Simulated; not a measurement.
# Mo2Al2Si2, r2SCAN: a self-consistent calculation at fixed positions

Program: an electronic-structure code (development build), plane waves with its own PAW datasets. The cell is a known structure type with other elements put in, at an estimated volume. It was generated, and needn't be a real material.

## Input

Lengths are in Å, energies in eV and positions fractional. Keys for the starting density, mixing and convergence are left out.

```yaml
crystal:
  lattice:
    - [3.40633567, 0.0, 0.0]
    - [1.70316734, -7.41274891, 0.0]
    - [0.0, 0.0, -3.29452002]
  atoms:
    - { symbol: Mo, position: [0.41052, 0.17896, 0.75] }
    - { symbol: Mo, position: [0.58948, 0.82104, 0.25] }
    - { symbol: Al, position: [0.19849, 0.60302, 0.75] }
    - { symbol: Al, position: [0.80151, 0.39698, 0.25] }
    - { symbol: Si, position: [0.9662, 0.0676, 0.25] }
    - { symbol: Si, position: [0.0338, 0.9324, 0.75] }
kpoints:
  mp_grid: { grid: [5, 3, 6], shift: [0.0, 0.5, 0.0] }
magnetization:
  spin_polarized: false
scf:
  occupations: { method: fermi_dirac, width: 0.0375 }
  lower_state_search: "off"
hamiltonian:
  pseudopotentials: { kind: paw }
  xc: r2scan
basis:
  ecutwfc: 500
```

## Result

- Free energy: -12291.5824 eV per cell, -2048.5971 eV per atom (its zero depends on the PAW datasets)
- Energy extrapolated to zero smearing: -12291.5737 eV per cell
- Valence electrons: 42
- k-points at the start of the run: 32
- Spin: not polarised

Electrons near each atom are the smooth valence density's integral over a sphere (radii in Å: Mo 1.40, Al 1.40, Si 1.40). The spheres may overlap, only waves up to 11 Å⁻¹ are summed, and the values aren't ionic charges.

| Atom | Electrons |
|---|---|
| Mo 1 | 13.05 |
| Mo 2 | 13.05 |
| Al 3 | 2.20 |
| Al 4 | 2.20 |
| Si 5 | 5.11 |
| Si 6 | 5.11 |

Long-wave Fourier components of the smooth valence density, as its integral over the cell times exp(-iG·r), in electrons:

| h k l | d, Å | Re | Im |
|---|---|---|---|
| 0 1 0 | 7.413 | 13.1 | 0.00 |
| 0 2 0 | 3.706 | -8.79 | 0.00 |
| 1 0 0 | 3.320 | -11.2 | 0.00 |
| 1 1 0 | 3.320 | -11.2 | 0.00 |
| 0 1 1 | 3.011 | 12.5 | 0.00 |
| 0 1 -1 | 3.011 | -12.5 | 0.00 |
| 1 2 0 | 2.805 | 2.66 | 0.00 |
| 1 -1 0 | 2.805 | 2.66 | 0.00 |
| 0 3 0 | 2.471 | -11.3 | 0.00 |
| 0 2 1 | 2.462 | 8.91 | 0.00 |
| 0 2 -1 | 2.462 | -8.91 | 0.00 |
| 1 0 1 | 2.338 | 6.14 | 0.00 |
| 1 0 -1 | 2.338 | -6.14 | 0.00 |
| 1 1 1 | 2.338 | -6.14 | 0.00 |

This state isn't known to be the ground state.
